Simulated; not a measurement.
# O6Ti2Re2, PBE +U: a self-consistent calculation at fixed positions

Program: an electronic-structure code (development build), plane waves with its own PAW datasets. The cell is a known structure type with other elements put in, then strained and with its atoms displaced. It was generated, and needn't be a real material.

## Input

Lengths are in Å, energies in eV and positions fractional. Keys for the starting density, mixing and convergence are left out.

```yaml
crystal:
  lattice:
    - [2.35778, -4.559485, -0.114771]
    - [-0.038211, 2.766413, -4.094719]
    - [3.136529, 4.524967, 0.141459]
  atoms:
    - { symbol: O, position: [0.483666, 0.711179, 0.633225] }
    - { symbol: O, position: [0.278637, 0.149025, 0.624573] }
    - { symbol: O, position: [0.858382, 0.520649, 0.627369] }
    - { symbol: O, position: [0.51735, 0.298835, 0.354016] }
    - { symbol: O, position: [0.72694, 0.884703, 0.357685] }
    - { symbol: O, position: [0.134111, 0.477047, 0.36832] }
    - { symbol: Ti, position: [0.144178, 0.844915, 0.473427] }
    - { symbol: Ti, position: [0.855533, 0.166331, 0.544521] }
    - { symbol: Re, position: [0.355009, 0.669871, 0.043604] }
    - { symbol: Re, position: [0.661231, 0.344596, 0.958325] }
kpoints:
  mp_grid: { grid: [4, 4, 4], shift: [0.5, 0.5, 0.5] }
magnetization:
  spin_polarized: true
scf:
  occupations: { method: fermi_dirac, width: 0.1134 }
hamiltonian:
  pseudopotentials: { kind: paw }
  xc: pbe
  hubbard:
    projectors: all-electron-ortho-atomic
    sites:
      - { species: Re, l: d, u_eff: 3.18 }
      - { species: Ti, l: d, u_eff: 2.97 }
basis:
  ecutwfc: 420
```

## Result

- Free energy: -30119.4805 eV per cell, -3011.9481 eV per atom (its zero depends on the PAW datasets)
- Energy extrapolated to zero smearing: -30119.4290 eV per cell
- Valence electrons: 90
- k-points at the start of the run: 32
- Spin: collinear, with every site's spin moment under 0.01 μB

Electrons near each atom are the smooth valence density's integral over a sphere (radii in Å: O 0.95, Ti 1.40, Re 1.40). The spheres may overlap, only waves up to 11 Å⁻¹ are summed, and the values aren't ionic charges.

| Atom | Electrons |
|---|---|
| O 1 | 5.76 |
| O 2 | 5.87 |
| O 3 | 5.85 |
| O 4 | 5.78 |
| O 5 | 5.86 |
| O 6 | 5.81 |
| Ti 7 | 12.87 |
| Ti 8 | 12.75 |
| Re 9 | 13.55 |
| Re 10 | 13.52 |

Long-wave Fourier components of the smooth valence density, as its integral over the cell times exp(-iG·r), in electrons:

| h k l | d, Å | Re | Im |
|---|---|---|---|
| 0 0 1 | 4.686 | -17.3 | 0.13 |
| 1 0 0 | 4.248 | -6.61 | 0.86 |
| 0 1 0 | 4.170 | -7.76 | -0.50 |
| 1 -1 -1 | 4.139 | -9.94 | 0.48 |
| 1 0 -1 | 3.837 | -13.7 | 0.12 |
| 1 -1 0 | 3.691 | -11.3 | 0.32 |
| 0 1 1 | 3.639 | -9.88 | 0.78 |
| 0 1 -1 | 2.767 | -14.5 | 0.98 |
| 1 0 1 | 2.732 | -17.1 | 1.38 |
| 1 -1 -2 | 2.727 | -16.4 | -1.27 |
| 2 -1 -1 | 2.564 | 14.8 | 0.42 |
| 1 1 0 | 2.561 | 16.3 | -1.20 |
| 1 -2 -1 | 2.470 | 15.0 | 1.23 |
| 1 0 -2 | 2.414 | 5.46 | -0.75 |

This state isn't known to be the ground state.
